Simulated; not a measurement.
# Ni4Sb8, PBE: a self-consistent calculation at fixed positions

Program: an electronic-structure code (development build), plane waves with its own PAW datasets. The cell is a known structure type with other elements put in, then strained and with its atoms displaced. It was generated, and needn't be a real material.

## Input

Lengths are in Å, energies in eV and positions fractional. Keys for the starting density, mixing and convergence are left out.

```yaml
crystal:
  lattice:
    - [6.518339, -0.123482, -0.110665]
    - [-0.123482, 6.098731, 0.138317]
    - [-0.110665, 0.138317, 6.461814]
  atoms:
    - { symbol: Ni, position: [0.994002, 0.00123, 0.007984] }
    - { symbol: Ni, position: [0.486523, 0.998983, 0.499264] }
    - { symbol: Ni, position: [0.500368, 0.512901, 0.015397] }
    - { symbol: Ni, position: [0.986681, 0.496648, 0.490875] }
    - { symbol: Sb, position: [0.381579, 0.363168, 0.387163] }
    - { symbol: Sb, position: [0.121754, 0.617065, 0.87465] }
    - { symbol: Sb, position: [0.869096, 0.124003, 0.622024] }
    - { symbol: Sb, position: [0.619093, 0.873901, 0.128864] }
    - { symbol: Sb, position: [0.623645, 0.628411, 0.609163] }
    - { symbol: Sb, position: [0.857956, 0.389491, 0.136843] }
    - { symbol: Sb, position: [0.129674, 0.84978, 0.355592] }
    - { symbol: Sb, position: [0.392633, 0.123303, 0.88828] }
kpoints:
  mp_grid: { grid: [3, 3, 3], shift: [0.0, 0.5, 0.5] }
magnetization:
  spin_polarized: false
scf:
  occupations: { method: fermi_dirac }
  lower_state_search: "off"
hamiltonian:
  pseudopotentials: { kind: paw }
  xc: pbe
basis:
  ecutwfc: 420
```

## Result

- Free energy: -75235.3155 eV per cell, -6269.6096 eV per atom (its zero depends on the PAW datasets)
- Energy extrapolated to zero smearing: -75235.2333 eV per cell
- Valence electrons: 192
- k-points at the start of the run: 14
- Spin: not polarised

Electrons near each atom are the smooth valence density's integral over a sphere (radii in Å: Ni 1.38, Sb 1.40). The spheres may overlap, only waves up to 11 Å⁻¹ are summed, and the values aren't ionic charges.

| Atom | Electrons |
|---|---|
| Ni 1 | 17.61 |
| Ni 2 | 17.80 |
| Ni 3 | 17.78 |
| Ni 4 | 17.83 |
| Sb 5 | 13.18 |
| Sb 6 | 13.07 |
| Sb 7 | 13.09 |
| Sb 8 | 13.23 |
| Sb 9 | 13.15 |
| Sb 10 | 13.16 |
| Sb 11 | 13.14 |
| Sb 12 | 13.15 |

Long-wave Fourier components of the smooth valence density, as its integral over the cell times exp(-iG·r), in electrons:

| h k l | d, Å | Re | Im |
|---|---|---|---|
| 1 0 0 | 6.512 | -3.24 | 2.89 |
| 0 0 1 | 6.454 | -0.83 | -6.64 |
| 0 1 0 | 6.091 | -1.72 | 2.46 |
| 1 0 -1 | 4.661 | -0.01 | -0.61 |
| 1 -1 0 | 4.535 | -4.06 | -2.90 |
| 0 1 1 | 4.528 | 4.10 | 3.69 |
| 1 0 1 | 4.511 | 0.44 | -0.30 |
| 1 1 0 | 4.366 | -1.07 | -1.35 |
| 0 1 -1 | 4.338 | -0.23 | -0.07 |
| 1 -1 -1 | 3.811 | 33.7 | 1.93 |
| 1 1 1 | 3.631 | 28.2 | 0.30 |
| 1 -1 1 | 3.619 | 26.2 | 1.28 |
| 1 1 -1 | 3.602 | 32.6 | 3.92 |
| 2 0 0 | 3.256 | 57.1 | 5.30 |

This state isn't known to be the ground state.
